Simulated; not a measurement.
# LuBi2N4Br, PBE: a self-consistent calculation at fixed positions

Program: an electronic-structure code (development build), plane waves with its own PAW datasets. The cell is a known structure type with other elements put in, then strained and with its atoms displaced. It was generated, and needn't be a real material.

## Input

Lengths are in Å, energies in eV and positions fractional. Keys for the starting density, mixing and convergence are left out.

```yaml
crystal:
  lattice:
    - [3.837329, 0.096518, 0.087785]
    - [0.096518, 4.026409, -0.090019]
    - [0.208447, -0.213751, 9.023297]
  atoms:
    - { symbol: Lu, position: [0.988475, 0.997648, 0.001416] }
    - { symbol: Bi, position: [0.513502, 0.494259, 0.725165] }
    - { symbol: Bi, position: [0.504544, 0.498325, 0.268913] }
    - { symbol: "N", position: [0.50395, 0.997068, 0.856654] }
    - { symbol: "N", position: [0.007072, 0.50771, 0.856493] }
    - { symbol: "N", position: [0.495131, 0.002862, 0.152082] }
    - { symbol: "N", position: [0.002132, 0.499393, 0.148438] }
    - { symbol: Br, position: [0.987894, 0.00409, 0.500448] }
kpoints:
  mp_grid: { grid: [5, 5, 2], shift: [0.0, 0.0, 0.0] }
magnetization:
  spin_polarized: false
scf:
  occupations: { method: fermi_dirac }
  lower_state_search: "off"
hamiltonian:
  pseudopotentials: { kind: paw }
  xc: pbe
basis:
  ecutwfc: 420
```

## Result

- Free energy: -43841.9494 eV per cell, -5480.2437 eV per atom (its zero depends on the PAW datasets)
- Energy extrapolated to zero smearing: -43841.8525 eV per cell
- Valence electrons: 82
- k-points at the start of the run: 26
- Spin: not polarised

Electrons near each atom are the smooth valence density's integral over a sphere (radii in Å: Lu 1.40, Bi 1.40, N 1.02, Br 1.40). The spheres may overlap, only waves up to 11 Å⁻¹ are summed, and the values aren't ionic charges.

| Atom | Electrons |
|---|---|
| Lu 1 | 23.10 |
| Bi 2 | 12.79 |
| Bi 3 | 12.88 |
| N 4 | 4.68 |
| N 5 | 4.70 |
| N 6 | 4.71 |
| N 7 | 4.74 |
| Br 8 | 6.06 |

Long-wave Fourier components of the smooth valence density, as its integral over the cell times exp(-iG·r), in electrons:

| h k l | d, Å | Re | Im |
|---|---|---|---|
| 0 0 1 | 9.009 | 25.2 | -0.52 |
| 0 0 2 | 4.504 | 0.00 | -0.96 |
| 0 1 0 | 4.019 | 4.13 | -0.10 |
| 1 0 0 | 3.831 | 4.13 | 2.56 |
| 0 1 -1 | 3.737 | 17.8 | 0.72 |
| 0 1 1 | 3.607 | 17.6 | 0.40 |
| 1 0 1 | 3.587 | 17.1 | 0.75 |
| 1 0 -1 | 3.466 | 18.1 | 0.81 |
| 0 1 -2 | 3.073 | 36.1 | 0.21 |
| 0 0 3 | 3.003 | 7.98 | 0.74 |
| 1 0 2 | 2.989 | 35.2 | 0.85 |
| 0 1 2 | 2.930 | 33.9 | 0.77 |
| 1 0 -2 | 2.852 | 33.5 | 0.53 |
| 1 1 0 | 2.846 | 21.0 | 1.41 |

This state isn't known to be the ground state.
